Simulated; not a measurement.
# ErAg2, ωPBEh: a self-consistent calculation at fixed positions

Program: an electronic-structure code (development build), plane waves with its own PAW datasets. The cell is a known structure type with other elements put in, at an estimated volume. It was generated, and needn't be a real material.

## Input

Lengths are in Å, energies in eV and positions fractional. Keys for the starting density, mixing and convergence are left out.

```yaml
crystal:
  lattice:
    - [0.0, 3.10201, 3.10201]
    - [3.10201, 0.0, 3.10201]
    - [3.10201, 3.10201, 0.0]
  atoms:
    - { symbol: Er, position: [0.0, 0.0, 0.0], spin: 3.0 }
    - { symbol: Ag, position: [0.25, 0.25, 0.25] }
    - { symbol: Ag, position: [0.75, 0.75, 0.75] }
kpoints:
  mp_grid: { grid: [3, 3, 3], shift: [0, 0, 0] }
magnetization:
  spin_polarized: true
scf:
  occupations: { method: fermi_dirac }
hamiltonian:
  pseudopotentials: { kind: paw }
  xc: wpbeh
basis:
  ecutwfc: 420
```

## Result

The hybrid ran on the mesh above. Its free energy and density were then corrected to a 5×5×5 mesh, by adding the change that a PBE run showed between the two meshes.

- Free energy: -27259.8350 eV per cell, -9086.6117 eV per atom (its zero depends on the PAW datasets)
- Valence electrons: 60
- Spin: collinear
- Total spin moment of the cell: about 3.0 μB

Electrons near each atom are the smooth valence density's integral over a sphere (radii in Å: Er 1.40, Ag 1.40). The spheres may overlap, only waves up to 11 Å⁻¹ are summed, and the values aren't ionic charges. The spin moments are the program's own, from other spheres that don't overlap.

| Atom | Electrons | Spin moment, μB |
|---|---|---|
| Er 1 | 20.19 | 3.02 |
| Ag 2 | 18.38 | 0.00 |
| Ag 3 | 18.38 | 0.00 |

Long-wave Fourier components of the smooth valence density, as its integral over the cell times exp(-iG·r), in electrons:

| h k l | d, Å | Re | Im |
|---|---|---|---|
| 0 0 1 | 3.582 | 15.9 | 0.00 |
| 0 1 0 | 3.582 | 15.9 | 0.00 |
| 1 0 0 | 3.582 | 15.9 | 0.00 |
| 1 1 1 | 3.582 | 15.9 | 0.00 |
| 0 1 1 | 3.102 | -11.2 | 0.00 |
| 1 0 1 | 3.102 | -11.2 | 0.00 |
| 1 1 0 | 3.102 | -11.2 | 0.00 |
| 0 1 -1 | 2.193 | 30.0 | 0.00 |
| 1 0 -1 | 2.193 | 30.0 | 0.00 |
| 1 1 2 | 2.193 | 30.0 | 0.00 |
| 1 -1 0 | 2.193 | 30.0 | 0.00 |
| 1 2 1 | 2.193 | 30.0 | 0.00 |
| 2 1 1 | 2.193 | 30.0 | 0.00 |
| 0 1 2 | 1.871 | 9.25 | 0.00 |

This state isn't known to be the ground state. A hybrid can settle in a wrong state on a partly filled d or f shell, so these values are doubtful.
